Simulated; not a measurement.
# ThIr5, r2SCAN: a self-consistent calculation at fixed positions

Program: an electronic-structure code (development build), plane waves with its own PAW datasets. The cell is disordered. It was generated, and needn't be a real material.

## Input

Lengths are in Å, energies in eV and positions fractional. Keys for the starting density, mixing and convergence are left out.

```yaml
crystal:
  lattice:
    - [4.949887, 0.478556, 0.476682]
    - [-0.570808, 4.371125, -0.089152]
    - [1.143243, 0.877318, 4.934918]
  atoms:
    - { symbol: Th, position: [0.080895, 0.980687, 0.744574] }
    - { symbol: Ir, position: [0.503402, 0.103542, 0.980366] }
    - { symbol: Ir, position: [0.619992, 0.725646, 0.597914] }
    - { symbol: Ir, position: [0.119035, 0.706424, 0.262814] }
    - { symbol: Ir, position: [0.890244, 0.193309, 0.294523] }
    - { symbol: Ir, position: [0.621482, 0.586119, 0.130187] }
kpoints:
  mp_grid: { grid: [4, 4, 4], shift: [0.0, 0.5, 0.5] }
magnetization:
  spin_polarized: false
scf:
  occupations: { method: fermi_dirac }
  lower_state_search: "off"
hamiltonian:
  pseudopotentials: { kind: paw }
  xc: r2scan
basis:
  ecutwfc: 500
```

## Result

- Free energy: -72987.0325 eV per cell, -12164.5054 eV per atom (its zero depends on the PAW datasets)
- Energy extrapolated to zero smearing: -72986.9484 eV per cell
- Valence electrons: 97
- k-points at the start of the run: 32
- Spin: not polarised

Electrons near each atom are the smooth valence density's integral over a sphere (radii in Å: Th 1.40, Ir 1.40). The spheres may overlap, only waves up to 11 Å⁻¹ are summed, and the values aren't ionic charges.

| Atom | Electrons |
|---|---|
| Th 1 | 8.88 |
| Ir 2 | 16.37 |
| Ir 3 | 16.31 |
| Ir 4 | 16.58 |
| Ir 5 | 16.44 |
| Ir 6 | 16.52 |

Long-wave Fourier components of the smooth valence density, as its integral over the cell times exp(-iG·r), in electrons:

| h k l | d, Å | Re | Im |
|---|---|---|---|
| 0 0 1 | 4.808 | 6.62 | -19.6 |
| 1 0 0 | 4.704 | -6.40 | 14.8 |
| 0 1 0 | 4.363 | 5.12 | 12.9 |
| 1 0 1 | 4.123 | -11.3 | -15.6 |
| 0 1 1 | 3.483 | 1.36 | 1.56 |
| 1 -1 0 | 3.334 | 1.34 | -0.24 |
| 1 1 0 | 3.078 | 6.21 | -9.44 |
| 1 1 1 | 3.075 | -1.84 | -8.49 |
| 0 1 -1 | 3.026 | 3.62 | -18.5 |
| 1 -1 1 | 2.924 | -4.42 | -3.30 |
| 1 0 -1 | 2.910 | -13.3 | 9.55 |
| 1 -1 -1 | 2.587 | -6.43 | -21.3 |
| 1 0 2 | 2.508 | -13.7 | 17.5 |
| 2 0 1 | 2.464 | 7.30 | -0.70 |

This state isn't known to be the ground state.
